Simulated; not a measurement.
# Hg2Cl2, a composed functional: a self-consistent calculation at fixed positions

Program: an electronic-structure code (development build), plane waves with its own PAW datasets. The cell is a known structure type with other elements put in, then strained and with its atoms displaced. It was generated, and needn't be a real material.

## Input

Lengths are in Å, energies in eV and positions fractional. Keys for the starting density, mixing and convergence are left out.

```yaml
crystal:
  lattice:
    - [-0.018236, 4.520923, -0.005301]
    - [4.511325, -0.018236, -0.019996]
    - [2.270412, 2.25767, -5.393745]
  atoms:
    - { symbol: Hg, position: [0.102962, 0.102736, 0.783324] }
    - { symbol: Hg, position: [0.916447, 0.878614, 0.220065] }
    - { symbol: Cl, position: [0.353303, 0.32899, 0.315309] }
    - { symbol: Cl, position: [0.67653, 0.630417, 0.681391] }
kpoints:
  mp_grid: { grid: [3, 3, 2], shift: [0, 0, 0] }
magnetization:
  spin_polarized: false
scf:
  occupations: { method: fermi_dirac, width: 0.0112 }
hamiltonian:
  pseudopotentials: { kind: paw }
  xc: { preset: r2scan0, exx: 0.111 }
basis:
  ecutwfc: 500
```

## Result

The hybrid ran on the mesh above. Its free energy and density were then corrected to a 4×4×4 mesh, by adding the change that an r2SCAN run showed between the two meshes.

- Free energy: -29822.5940 eV per cell, -7455.6485 eV per atom (its zero depends on the PAW datasets)
- Valence electrons: 54
- k-points at the start of the run: 10
- Spin: not polarised

Electrons near each atom are the smooth valence density's integral over a sphere (radii in Å: Hg 1.40, Cl 1.28). The spheres may overlap, only waves up to 11 Å⁻¹ are summed, and the values aren't ionic charges.

| Atom | Electrons |
|---|---|
| Hg 1 | 18.64 |
| Hg 2 | 18.65 |
| Cl 3 | 6.19 |
| Cl 4 | 6.20 |

Long-wave Fourier components of the smooth valence density, as the integral over the cell of the density times exp(-iG·r), in electrons:

| h k l | d, Å | Re | Im |
|---|---|---|---|
| 0 0 1 | 5.381 | 2.15 | -0.13 |
| 0 1 1 | 4.174 | 19.3 | 0.49 |
| 1 0 1 | 4.172 | 16.2 | -1.10 |
| 1 0 0 | 4.164 | 20.4 | -1.08 |
| 0 1 0 | 4.147 | 17.7 | 0.64 |
| 1 -1 0 | 3.206 | 33.4 | -4.80 |
| 1 1 1 | 3.180 | 33.7 | 0.00 |
| 0 1 2 | 2.820 | -4.20 | 0.56 |
| 1 0 2 | 2.813 | -6.58 | 0.60 |
| 1 0 -1 | 2.807 | -2.42 | -0.22 |
| 0 1 -1 | 2.796 | -4.99 | -0.05 |
| 1 -1 -1 | 2.760 | 4.49 | -0.12 |
| 1 -1 1 | 2.749 | -0.07 | 0.19 |
| 1 1 2 | 2.748 | 0.18 | -0.22 |

This state isn't known to be the ground state.
